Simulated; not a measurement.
# Li2Cu4O8, PBE +U: a self-consistent calculation at fixed positions

Program: an electronic-structure code (development build), plane waves with its own PAW datasets. The cell is a known structure type with other elements put in, at an estimated volume. It was generated, and needn't be a real material.

## Input

Lengths are in Å, energies in eV and positions fractional. Keys for the starting density, mixing and convergence are left out.

```yaml
crystal:
  lattice:
    - [0.0, 4.12136481, 4.12136481]
    - [4.12136481, 0.0, 4.12136481]
    - [4.12136481, 4.12136481, 0.0]
  atoms:
    - { symbol: Li, position: [0.0, 0.0, 0.0] }
    - { symbol: Li, position: [0.25, 0.25, 0.25] }
    - { symbol: Cu, position: [0.625, 0.625, 0.625] }
    - { symbol: Cu, position: [0.125, 0.625, 0.625] }
    - { symbol: Cu, position: [0.625, 0.625, 0.125] }
    - { symbol: Cu, position: [0.625, 0.125, 0.625] }
    - { symbol: O, position: [0.3876, 0.3876, 0.3876] }
    - { symbol: O, position: [0.4128, 0.8624, 0.8624] }
    - { symbol: O, position: [0.3876, 0.3876, 0.8372] }
    - { symbol: O, position: [0.8624, 0.4128, 0.8624] }
    - { symbol: O, position: [0.8372, 0.3876, 0.3876] }
    - { symbol: O, position: [0.8624, 0.8624, 0.8624] }
    - { symbol: O, position: [0.3876, 0.8372, 0.3876] }
    - { symbol: O, position: [0.8624, 0.8624, 0.4128] }
kpoints:
  mp_grid: { grid: [4, 4, 4], shift: [0.0, 0.0, 0.0] }
magnetization:
  spin_polarized: true
scf:
  occupations: { method: gaussian, width: 0.1722 }
hamiltonian:
  pseudopotentials: { kind: paw }
  xc: pbe
  hubbard:
    projectors: all-electron-ortho-atomic
    sites: [{ species: Cu, l: d, u_eff: 3.56 }]
total_charge: 1
basis:
  ecutwfc: 420
```

## Result

- Free energy: -31442.0950 eV per cell, -2245.8639 eV per atom (its zero depends on the PAW datasets)
- Energy extrapolated to zero smearing: -31442.0483 eV per cell
- Valence electrons: 129
- k-points at the start of the run: 8
- Spin: collinear
- Total spin moment of the cell: about 5.0 μB

Electrons near each atom are the smooth valence density's integral over a sphere (radii in Å: Li 1.40, Cu 1.40, O 0.95). The spheres may overlap, only waves up to 11 Å⁻¹ are summed, and the values aren't ionic charges. The spin moments are the program's own, from other spheres that don't overlap.

| Atom | Electrons | Spin moment, μB |
|---|---|---|
| Li 1 | 3.45 | 0.01 |
| Li 2 | 3.45 | 0.01 |
| Cu 3 | 19.42 | 0.60 |
| Cu 4 | 19.42 | 0.60 |
| Cu 5 | 19.42 | 0.60 |
| Cu 6 | 19.42 | 0.60 |
| O 7 | 5.53 | 0.29 |
| O 8 | 5.53 | 0.29 |
| O 9 | 5.53 | 0.29 |
| O 10 | 5.53 | 0.29 |
| O 11 | 5.53 | 0.29 |
| O 12 | 5.53 | 0.29 |
| O 13 | 5.53 | 0.29 |
| O 14 | 5.53 | 0.29 |

Long-wave Fourier components of the smooth valence density, as its integral over the cell times exp(-iG·r), in electrons:

| h k l | d, Å | Re | Im |
|---|---|---|---|
| 0 1 0 | 4.759 | -24.8 | 24.8 |
| 1 0 0 | 4.759 | -24.8 | 24.8 |
| 1 1 1 | 4.759 | -24.8 | -24.8 |
| 0 0 1 | 4.759 | -24.8 | 24.8 |
| 1 -1 0 | 2.914 | 4.61 | 0.00 |
| 0 1 -1 | 2.914 | 4.61 | 0.00 |
| 1 0 -1 | 2.914 | 4.61 | 0.00 |
| 1 1 2 | 2.914 | 4.61 | 0.00 |
| 1 2 1 | 2.914 | 4.61 | 0.00 |
| 2 1 1 | 2.914 | 4.61 | 0.00 |
| 0 2 1 | 2.485 | 19.3 | 19.3 |
| 2 0 1 | 2.485 | 19.3 | 19.3 |
| 1 -1 1 | 2.485 | 19.3 | -19.3 |
| 1 -1 -1 | 2.485 | 19.3 | 19.3 |

This state isn't known to be the ground state.
